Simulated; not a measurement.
# Sb2Na2Ti2O5Li2Co2, PBE: a self-consistent calculation at fixed positions

Program: an electronic-structure code (development build), plane waves with its own PAW datasets. The cell is a stack of two films. It was generated, and needn't be a real material.

## Input

Lengths are in Å, energies in eV and positions fractional. Keys for the starting density, mixing and convergence are left out.

```yaml
crystal:
  lattice:
    - [4.671231, -0.004838, 0.001664]
    - [-0.8366, -4.565738, 0.005128]
    - [0.004176, -0.013918, 11.74634]
  atoms:
    - { symbol: Sb, position: [0.54035, 0.303397, 0.164346], spin: 0.0 }
    - { symbol: Sb, position: [0.549826, 0.309286, 0.469334], spin: 0.0 }
    - { symbol: Na, position: [0.062474, 0.78777, 0.542508], spin: 0.0 }
    - { symbol: Na, position: [0.052231, 0.795654, 0.089095], spin: 0.0 }
    - { symbol: Ti, position: [0.548026, 0.799423, 0.309974], spin: 1.0 }
    - { symbol: Ti, position: [0.062475, 0.299028, 0.315222], spin: 1.0 }
    - { symbol: O, position: [0.068149, 0.818177, 0.319978], spin: 0.0 }
    - { symbol: Li, position: [0.781058, 0.203988, 0.738078], spin: 0.0 }
    - { symbol: Li, position: [0.287973, 0.189695, 0.876565], spin: 0.0 }
    - { symbol: Co, position: [0.279346, 0.687781, 0.734234], spin: 3.0 }
    - { symbol: Co, position: [0.776628, 0.69922, 0.870339], spin: 3.0 }
    - { symbol: O, position: [0.54312, 0.483928, 0.736631], spin: 0.0 }
    - { symbol: O, position: [0.038896, 0.471743, 0.872533], spin: 0.0 }
    - { symbol: O, position: [0.014319, 0.914057, 0.739688], spin: 0.0 }
    - { symbol: O, position: [0.521697, 0.921222, 0.879458], spin: 0.0 }
kpoints:
  mp_grid: { grid: [4, 4, 2], shift: [0.0, 0.5, 0.0] }
magnetization:
  spin_polarized: true
scf:
  occupations: { method: fermi_dirac }
hamiltonian:
  pseudopotentials: { kind: paw }
  xc: pbe
basis:
  ecutwfc: 420
```

## Result

- Free energy: -34441.1919 eV per cell, -2296.0795 eV per atom (its zero depends on the PAW datasets)
- Energy extrapolated to zero smearing: -34441.0423 eV per cell
- Valence electrons: 142
- k-points at the start of the run: 16
- Spin: collinear
- Total spin moment of the cell: about 0.4 μB

Electrons near each atom are the smooth valence density's integral over a sphere (radii in Å: Sb 1.40, Na 1.40, Ti 1.40, O 0.95, Li 1.40, Co 1.39). The spheres may overlap, only waves up to 11 Å⁻¹ are summed, and the values aren't ionic charges. The spin moments are the program's own, from other spheres that don't overlap.

| Atom | Electrons | Spin moment, μB |
|---|---|---|
| Sb 1 | 13.20 | -0.01 |
| Sb 2 | 13.16 | 0.00 |
| Na 3 | 8.35 | 0.00 |
| Na 4 | 8.25 | 0.00 |
| Ti 5 | 10.68 | 0.10 |
| Ti 6 | 10.68 | 0.27 |
| O 7 | 5.54 | -0.01 |
| Li 8 | 3.50 | 0.00 |
| Li 9 | 3.55 | 0.00 |
| Co 10 | 17.62 | 1.88 |
| Co 11 | 17.64 | -1.95 |
| O 12 | 5.70 | 0.13 |
| O 13 | 5.65 | -0.13 |
| O 14 | 5.68 | 0.09 |
| O 15 | 5.67 | -0.16 |

Long-wave Fourier components of the smooth valence density, as its integral over the cell times exp(-iG·r), in electrons:

| h k l | d, Å | Re | Im |
|---|---|---|---|
| 0 0 1 | 11.746 | -0.02 | 9.48 |
| 0 0 2 | 5.873 | -31.2 | 25.0 |
| 1 0 0 | 4.596 | -4.00 | -1.41 |
| 0 1 0 | 4.567 | -11.8 | 24.4 |
| 1 0 1 | 4.281 | 5.95 | 14.1 |
| 1 0 -1 | 4.278 | 0.89 | 3.90 |
| 0 1 1 | 4.260 | -28.2 | 2.48 |
| 0 1 -1 | 4.253 | 26.8 | 17.2 |
| 0 0 3 | 3.915 | -17.1 | -8.01 |
| 1 0 2 | 3.621 | -9.86 | 11.0 |
| 1 0 -2 | 3.617 | 16.3 | 7.98 |
| 0 1 2 | 3.609 | -3.41 | -13.8 |
| 0 1 -2 | 3.601 | 12.9 | -8.92 |
| 1 -1 0 | 3.575 | 1.19 | -21.8 |

This state isn't known to be the ground state.
